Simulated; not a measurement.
# Cl6Dy2, PBE: a self-consistent calculation at fixed positions

Program: an electronic-structure code (development build), plane waves with its own PAW datasets. The cell is a slab in vacuum. It was generated, and needn't be a real material.

## Input

Lengths are in Å, energies in eV and positions fractional. Keys for the starting density, mixing and convergence are left out.

```yaml
crystal:
  lattice:
    - [8.678032, 0.0, 0.0]
    - [0.020203, -3.886949, 0.0]
    - [0.0, 0.0, 15.694171]
  atoms:
    - { symbol: Cl, position: [0.744439, 0.008112, 0.316161] }
    - { symbol: Cl, position: [0.25271, 0.529653, 0.063707] }
    - { symbol: Cl, position: [0.425854, 0.49703, 0.268509] }
    - { symbol: Cl, position: [0.930858, 0.974605, 0.111767] }
    - { symbol: Cl, position: [0.571359, 0.005393, 0.113921] }
    - { symbol: Cl, position: [0.052027, 0.496712, 0.264421] }
    - { symbol: Dy, position: [0.742582, 0.507101, 0.199833] }
    - { symbol: Dy, position: [0.244658, 0.995061, 0.181605] }
kpoints:
  mp_grid: { grid: [2, 5, 1], shift: [0.5, 0.5, 0.0] }
magnetization:
  spin_polarized: false
scf:
  occupations: { method: fermi_dirac }
  lower_state_search: "off"
hamiltonian:
  pseudopotentials: { kind: paw }
  xc: pbe
basis:
  ecutwfc: 420
```

## Result

- Free energy: -27696.6585 eV per cell, -3462.0823 eV per atom (its zero depends on the PAW datasets)
- Energy extrapolated to zero smearing: -27695.8225 eV per cell
- Valence electrons: 82
- k-points at the start of the run: 5
- Spin: not polarised

Electrons near each atom are the smooth valence density's integral over a sphere (radii in Å: Cl 1.28, Dy 1.40). The spheres may overlap, only waves up to 11 Å⁻¹ are summed, and the values aren't ionic charges.

| Atom | Electrons |
|---|---|
| Cl 1 | 6.21 |
| Cl 2 | 6.21 |
| Cl 3 | 6.21 |
| Cl 4 | 6.20 |
| Cl 5 | 6.21 |
| Cl 6 | 6.21 |
| Dy 7 | 17.72 |
| Dy 8 | 17.70 |

Long-wave Fourier components of the smooth valence density, as the integral over the cell of the density times exp(-iG·r), in electrons:

| h k l | d, Å | Re | Im |
|---|---|---|---|
| 0 0 1 | 15.694 | 26.6 | -67.6 |
| 1 0 0 | 8.678 | -0.18 | 0.54 |
| 0 0 2 | 7.847 | -36.8 | -34.2 |
| 1 0 1 | 7.594 | 2.93 | -5.53 |
| 1 0 -1 | 7.594 | -2.56 | -5.87 |
| 1 0 2 | 5.820 | -5.40 | -5.78 |
| 1 0 -2 | 5.820 | 5.65 | -5.23 |
| 0 0 3 | 5.231 | -24.4 | 12.0 |
| 1 0 3 | 4.480 | -4.04 | 1.82 |
| 1 0 -3 | 4.480 | 3.57 | 1.85 |
| 2 0 0 | 4.339 | -27.2 | -1.74 |
| 2 0 1 | 4.182 | -11.1 | 22.7 |
| 2 0 -1 | 4.182 | -7.78 | -24.3 |
| 0 0 4 | 3.924 | 1.39 | 12.8 |

This state isn't known to be the ground state. Spin polarisation was switched off, and a magnetic state may lie much lower.
